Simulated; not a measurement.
# Ce2Mn2S6, r2SCAN: a self-consistent calculation at fixed positions

Program: an electronic-structure code (development build), plane waves with its own PAW datasets. The cell is a known structure type with other elements put in, at an estimated volume. It was generated, and needn't be a real material.

## Input

Lengths are in Å, energies in eV and positions fractional. Keys for the starting density, mixing and convergence are left out.

```yaml
crystal:
  lattice:
    - [3.91889199, 0.0, 0.0]
    - [1.95944649, -5.98768064, 0.0]
    - [0.0, 0.0, -8.97234431]
  atoms:
    - { symbol: Ce, position: [0.7554, 0.4892, 0.75] }
    - { symbol: Ce, position: [0.2446, 0.5108, 0.25] }
    - { symbol: Mn, position: [0.0, 0.0, 0.0] }
    - { symbol: Mn, position: [0.0, 0.0, 0.5] }
    - { symbol: S, position: [0.35825, 0.2835, 0.94272] }
    - { symbol: S, position: [0.64175, 0.7165, 0.44272] }
    - { symbol: S, position: [0.64175, 0.7165, 0.05728] }
    - { symbol: S, position: [0.35825, 0.2835, 0.55728] }
    - { symbol: S, position: [0.08297, 0.83406, 0.75] }
    - { symbol: S, position: [0.91703, 0.16594, 0.25] }
kpoints:
  mp_grid: { grid: [5, 3, 2], shift: [0.0, 0.0, 0.0] }
magnetization:
  spin_polarized: true
scf:
  occupations: { method: fermi_dirac }
hamiltonian:
  pseudopotentials: { kind: paw }
  xc: r2scan
basis:
  ecutwfc: 500
```

## Result

- Free energy: -26438.8909 eV per cell, -2643.8891 eV per atom (its zero depends on the PAW datasets)
- Energy extrapolated to zero smearing: -26438.7865 eV per cell
- Valence electrons: 90
- k-points at the start of the run: 16
- Spin: collinear
- Total spin moment of the cell: about 10.0 μB

Electrons near each atom are the smooth valence density's integral over a sphere (radii in Å: Ce 1.40, Mn 1.40, S 1.32). The spheres may overlap, only waves up to 11 Å⁻¹ are summed, and the values aren't ionic charges. The spin moments are the program's own, from other spheres that don't overlap.

| Atom | Electrons | Spin moment, μB |
|---|---|---|
| Ce 1 | 9.21 | 0.64 |
| Ce 2 | 9.21 | 0.64 |
| Mn 3 | 13.95 | 4.10 |
| Mn 4 | 13.95 | 4.10 |
| S 5 | 5.36 | -0.03 |
| S 6 | 5.36 | -0.03 |
| S 7 | 5.36 | -0.03 |
| S 8 | 5.36 | -0.03 |
| S 9 | 5.41 | -0.05 |
| S 10 | 5.41 | -0.05 |

Long-wave Fourier components of the smooth valence density, as its integral over the cell times exp(-iG·r), in electrons:

| h k l | d, Å | Re | Im |
|---|---|---|---|
| 0 1 0 | 5.988 | 9.52 | 0.00 |
| 0 1 1 | 4.981 | -0.54 | 0.00 |
| 0 1 -1 | 4.981 | 0.54 | 0.00 |
| 0 0 2 | 4.486 | 14.0 | 0.00 |
| 1 0 0 | 3.724 | 20.4 | 0.00 |
| 1 1 0 | 3.724 | 20.4 | 0.00 |
| 0 1 2 | 3.590 | 28.5 | 0.00 |
| 0 1 -2 | 3.590 | 28.5 | 0.00 |
| 1 0 1 | 3.440 | -4.14 | 0.00 |
| 1 0 -1 | 3.440 | 4.14 | 0.00 |
| 1 1 1 | 3.440 | 4.14 | 0.00 |
| 1 1 -1 | 3.440 | -4.14 | 0.00 |
| 0 2 0 | 2.994 | 17.3 | 0.00 |
| 1 0 2 | 2.866 | 11.0 | 0.00 |

This state isn't known to be the ground state. An open f shell has many self-consistent states, and a run often ends in a higher one.
